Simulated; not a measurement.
# ZnWS6Sr2, PBE: a self-consistent calculation at fixed positions

Program: an electronic-structure code (development build), plane waves with its own PAW datasets. The cell is a known structure type with other elements put in, at an estimated volume. It was generated, and needn't be a real material.

## Input

Lengths are in Å, energies in eV and positions fractional. Keys for the starting density, mixing and convergence are left out.

```yaml
crystal:
  lattice:
    - [0.0, 4.689008, 4.689008]
    - [4.689008, 0.0, 4.689008]
    - [4.689008, 4.689008, 0.0]
  atoms:
    - { symbol: Zn, position: [0.5, 0.5, 0.5] }
    - { symbol: W, position: [0.0, 0.0, 0.0] }
    - { symbol: S, position: [0.725, 0.275, 0.275] }
    - { symbol: S, position: [0.275, 0.725, 0.275] }
    - { symbol: S, position: [0.275, 0.725, 0.725] }
    - { symbol: S, position: [0.725, 0.275, 0.725] }
    - { symbol: S, position: [0.275, 0.275, 0.725] }
    - { symbol: S, position: [0.725, 0.725, 0.275] }
    - { symbol: Sr, position: [0.25, 0.25, 0.25] }
    - { symbol: Sr, position: [0.75, 0.75, 0.75] }
kpoints:
  mp_grid: { grid: [4, 4, 4], shift: [0.0, 0.0, 0.0] }
magnetization:
  spin_polarized: false
scf:
  occupations: { method: fermi_dirac }
  lower_state_search: "off"
hamiltonian:
  pseudopotentials: { kind: paw }
  xc: pbe
basis:
  ecutwfc: 420
```

## Result

- Free energy: -26208.9201 eV per cell, -2620.8920 eV per atom (its zero depends on the PAW datasets)
- Energy extrapolated to zero smearing: -26208.8141 eV per cell
- Valence electrons: 82
- k-points at the start of the run: 8
- Spin: not polarised

Electrons near each atom are the smooth valence density's integral over a sphere (radii in Å: Zn 1.40, W 1.40, S 1.32, Sr 1.40). The spheres may overlap, only waves up to 11 Å⁻¹ are summed, and the values aren't ionic charges.

| Atom | Electrons |
|---|---|
| Zn 1 | 13.03 |
| W 2 | 12.00 |
| S 3 | 5.47 |
| S 4 | 5.47 |
| S 5 | 5.47 |
| S 6 | 5.47 |
| S 7 | 5.47 |
| S 8 | 5.47 |
| Sr 9 | 7.94 |
| Sr 10 | 7.94 |

Long-wave Fourier components of the smooth valence density, as its integral over the cell times exp(-iG·r), in electrons:

| h k l | d, Å | Re | Im |
|---|---|---|---|
| 0 1 0 | 5.414 | -3.76 | 0.00 |
| 1 0 0 | 5.414 | -3.76 | 0.00 |
| 1 1 1 | 5.414 | -3.76 | 0.00 |
| 0 0 1 | 5.414 | -3.76 | 0.00 |
| 0 1 1 | 4.689 | 15.9 | 0.00 |
| 1 0 1 | 4.689 | 15.9 | 0.00 |
| 1 1 0 | 4.689 | 15.9 | 0.00 |
| 0 1 -1 | 3.316 | 21.3 | 0.00 |
| 1 0 -1 | 3.316 | 21.3 | 0.00 |
| 1 1 2 | 3.316 | 21.3 | 0.00 |
| 1 -1 0 | 3.316 | 21.3 | 0.00 |
| 1 2 1 | 3.316 | 21.3 | 0.00 |
| 2 1 1 | 3.316 | 21.3 | 0.00 |
| 0 1 2 | 2.828 | -0.75 | 0.00 |

This state isn't known to be the ground state.
